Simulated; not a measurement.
# Os4Lu2Si3Br, a composed functional: a self-consistent calculation at fixed positions

Program: an electronic-structure code (development build), plane waves with its own PAW datasets. The cell is a crystal's, with a point defect. It was generated, and needn't be a real material.

## Input

Lengths are in Å, energies in eV and positions fractional. Keys for the starting density, mixing and convergence are left out.

```yaml
crystal:
  lattice:
    - [-2.203636, 2.202629, 5.101079]
    - [4.237203, 0.010082, -0.077524]
    - [2.2238, 6.325137, -4.970728]
  atoms:
    - { symbol: Os, position: [0.129902, 0.213592, 0.612582] }
    - { symbol: Os, position: [0.63065, 0.219619, 0.120226] }
    - { symbol: Os, position: [0.383033, 0.705561, 0.890601] }
    - { symbol: Os, position: [0.864861, 0.7127, 0.366304] }
    - { symbol: Lu, position: [0.990961, 0.027526, 0.983641] }
    - { symbol: Lu, position: [0.513047, 0.954543, 0.483841] }
    - { symbol: Si, position: [0.025532, 0.413907, 0.277481] }
    - { symbol: Br, position: [0.583519, 0.406448, 0.814308] }
    - { symbol: Si, position: [0.450988, 0.58453, 0.206717] }
    - { symbol: Si, position: [0.946611, 0.609377, 0.704303] }
kpoints:
  mp_grid: { grid: [4, 5, 3], shift: [0.0, 0.5, 0.5] }
magnetization:
  spin_polarized: false
scf:
  occupations: { method: fermi_dirac }
  lower_state_search: "off"
hamiltonian:
  pseudopotentials: { kind: paw }
  xc: { exchange: { rpw86: 0.75, rpbe: 0.25 }, correlation: lyp }
basis:
  ecutwfc: 420
```

## Result

- Free energy: -80025.6538 eV per cell, -8002.5654 eV per atom (its zero depends on the PAW datasets)
- Energy extrapolated to zero smearing: -80025.5583 eV per cell
- Valence electrons: 133
- k-points at the start of the run: 31
- Spin: not polarised

Electrons near each atom are the smooth valence density's integral over a sphere (radii in Å: Os 1.40, Lu 1.40, Si 1.40, Br 1.40). The spheres may overlap, only waves up to 11 Å⁻¹ are summed, and the values aren't ionic charges.

| Atom | Electrons |
|---|---|
| Os 1 | 14.81 |
| Os 2 | 15.14 |
| Os 3 | 15.00 |
| Os 4 | 15.04 |
| Lu 5 | 22.84 |
| Lu 6 | 22.79 |
| Si 7 | 4.11 |
| Br 8 | 6.68 |
| Si 9 | 3.93 |
| Si 10 | 3.78 |

Long-wave Fourier components of the smooth valence density, as its integral over the cell times exp(-iG·r), in electrons:

| h k l | d, Å | Re | Im |
|---|---|---|---|
| 0 0 1 | 7.764 | 2.79 | 0.07 |
| 1 0 0 | 5.348 | -2.67 | 6.30 |
| 1 0 -1 | 5.026 | -8.81 | -1.12 |
| 1 0 1 | 3.968 | 32.2 | 2.71 |
| 1 -1 -1 | 3.954 | 29.5 | -7.54 |
| 0 0 2 | 3.882 | 33.8 | 9.27 |
| 0 1 0 | 3.853 | 28.8 | 0.86 |
| 1 -1 0 | 3.751 | 3.04 | 9.51 |
| 0 1 1 | 3.722 | 0.97 | -8.98 |
| 1 0 -2 | 3.594 | 1.52 | 0.86 |
| 1 -1 -2 | 3.334 | 1.50 | 12.8 |
| 0 1 -1 | 3.232 | -3.62 | -6.65 |
| 0 1 2 | 3.013 | 3.24 | -1.58 |
| 1 -1 1 | 2.996 | 3.06 | 9.63 |

This state isn't known to be the ground state.
